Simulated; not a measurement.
# Mo4Al4B4, r2SCAN: a self-consistent calculation at fixed positions

Program: an electronic-structure code (development build), plane waves with its own PAW datasets. The cell is a crystal's, with a point defect. It was generated, and needn't be a real material.

## Input

Lengths are in Å, energies in eV and positions fractional. Keys for the starting density, mixing and convergence are left out.

```yaml
crystal:
  lattice:
    - [3.13367, -0.002394, -0.006199]
    - [1.578032, -7.021303, -3.111577]
    - [0.011973, -0.00112, -6.21443]
  atoms:
    - { symbol: Mo, position: [0.028384, 0.835769, 0.446252] }
    - { symbol: Al, position: [0.099151, 0.806815, 0.968742] }
    - { symbol: Mo, position: [0.856613, 0.179021, 0.020752] }
    - { symbol: Mo, position: [0.902801, 0.147653, 0.549534] }
    - { symbol: Al, position: [0.309316, 0.402062, 0.190808] }
    - { symbol: Mo, position: [0.276395, 0.410149, 0.702236] }
    - { symbol: Al, position: [0.685459, 0.621172, 0.316292] }
    - { symbol: Al, position: [0.733032, 0.595403, 0.807198] }
    - { symbol: B, position: [0.454541, 0.063689, 0.334587] }
    - { symbol: B, position: [0.50163, 0.084838, 0.815197] }
    - { symbol: B, position: [0.523158, 0.915814, 0.157075] }
    - { symbol: B, position: [0.585998, 0.912065, 0.712111] }
kpoints:
  mp_grid: { grid: [6, 3, 3], shift: [0.5, 0.5, 0.5] }
magnetization:
  spin_polarized: false
scf:
  occupations: { method: cold, width: 0.2513 }
  lower_state_search: "off"
hamiltonian:
  pseudopotentials: { kind: paw }
  xc: r2scan
basis:
  ecutwfc: 500
```

## Result

- Free energy: -22657.8613 eV per cell, -1888.1551 eV per atom (its zero depends on the PAW datasets)
- Energy extrapolated to zero smearing: -22657.8563 eV per cell
- Valence electrons: 80
- k-points at the start of the run: 27
- Spin: not polarised

Electrons near each atom are the smooth valence density's integral over a sphere (radii in Å: Mo 1.40, Al 1.40, B 1.15). The spheres may overlap, only waves up to 11 Å⁻¹ are summed, and the values aren't ionic charges.

| Atom | Electrons |
|---|---|
| Mo 1 | 13.20 |
| Al 2 | 2.72 |
| Mo 3 | 13.12 |
| Mo 4 | 13.18 |
| Al 5 | 2.40 |
| Mo 6 | 13.12 |
| Al 7 | 2.71 |
| Al 8 | 2.88 |
| B 9 | 3.26 |
| B 10 | 3.53 |
| B 11 | 3.28 |
| B 12 | 3.38 |

Long-wave Fourier components of the smooth valence density, as the integral over the cell of the density times exp(-iG·r), in electrons:

| h k l | d, Å | Re | Im |
|---|---|---|---|
| 0 1 0 | 7.019 | 13.2 | -13.1 |
| 0 1 1 | 5.683 | 5.79 | -16.0 |
| 0 0 1 | 5.682 | -11.1 | 8.50 |
| 0 2 1 | 3.739 | -3.66 | -2.37 |
| 0 1 -1 | 3.738 | -11.4 | 0.65 |
| 0 2 0 | 3.510 | -4.89 | 0.44 |
| 0 1 2 | 3.107 | 2.94 | -0.38 |
| 1 1 0 | 3.059 | 11.7 | 9.34 |
| 1 0 0 | 3.057 | 12.3 | 2.50 |
| 0 2 2 | 2.842 | -15.5 | -12.6 |
| 0 0 2 | 2.841 | 8.76 | -4.88 |
| 1 1 1 | 2.802 | -7.76 | -9.42 |
| 1 0 -1 | 2.794 | -12.2 | 6.78 |
| 1 2 0 | 2.606 | 4.45 | -9.85 |

This state isn't known to be the ground state.
